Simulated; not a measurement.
# YB5, r2SCAN: a self-consistent calculation at fixed positions

Program: an electronic-structure code (development build), plane waves with its own PAW datasets. The cell is a crystal's, with a point defect. It was generated, and needn't be a real material.

## Input

Lengths are in Å, energies in eV and positions fractional. Keys for the starting density, mixing and convergence are left out.

```yaml
crystal:
  lattice:
    - [4.06498, 0.00068, 0.001174]
    - [0.00068, 4.064062, -0.000592]
    - [0.001174, -0.000592, 4.065232]
  atoms:
    - { symbol: "Y", position: [0.000281, 0.96901, 0.985544] }
    - { symbol: B, position: [0.491779, 0.485439, 0.179188] }
    - { symbol: B, position: [0.481382, 0.438059, 0.803549] }
    - { symbol: B, position: [0.179791, 0.521326, 0.505893] }
    - { symbol: B, position: [0.517367, 0.194104, 0.497538] }
    - { symbol: B, position: [0.557382, 0.820493, 0.552426] }
kpoints:
  mp_grid: { grid: [5, 5, 5], shift: [0.0, 0.0, 0.0] }
magnetization:
  spin_polarized: false
scf:
  occupations: { method: fermi_dirac }
  lower_state_search: "off"
hamiltonian:
  pseudopotentials: { kind: paw }
  xc: r2scan
basis:
  ecutwfc: 500
```

## Result

- Free energy: -4641.7024 eV per cell, -773.6171 eV per atom (its zero depends on the PAW datasets)
- Energy extrapolated to zero smearing: -4641.6791 eV per cell
- Valence electrons: 26
- k-points at the start of the run: 63
- Spin: not polarised

Electrons near each atom are the smooth valence density's integral over a sphere (radii in Å: Y 1.40, B 1.15). The spheres may overlap, only waves up to 11 Å⁻¹ are summed, and the values aren't ionic charges.

| Atom | Electrons |
|---|---|
| Y 1 | 8.75 |
| B 2 | 3.31 |
| B 3 | 3.62 |
| B 4 | 2.89 |
| B 5 | 3.57 |
| B 6 | 3.14 |

Long-wave Fourier components of the smooth valence density, as its integral over the cell times exp(-iG·r), in electrons:

| h k l | d, Å | Re | Im |
|---|---|---|---|
| 0 0 1 | 4.065 | 2.58 | 1.43 |
| 1 0 0 | 4.065 | -0.11 | -1.17 |
| 0 1 0 | 4.064 | 2.55 | 0.57 |
| 1 0 1 | 2.875 | 5.78 | 0.45 |
| 0 1 -1 | 2.875 | 4.08 | 0.09 |
| 1 1 0 | 2.874 | 5.67 | 3.55 |
| 0 1 1 | 2.874 | 3.81 | 1.26 |
| 1 0 -1 | 2.874 | 5.84 | 0.43 |
| 1 -1 0 | 2.874 | 6.01 | -0.29 |
| 1 1 1 | 2.347 | 5.24 | -0.04 |
| 1 -1 1 | 2.347 | 5.34 | -1.05 |
| 1 1 -1 | 2.347 | 5.64 | -0.22 |
| 1 -1 -1 | 2.346 | 5.39 | -1.78 |
| 0 0 2 | 2.033 | 3.47 | 0.05 |

This state isn't known to be the ground state.
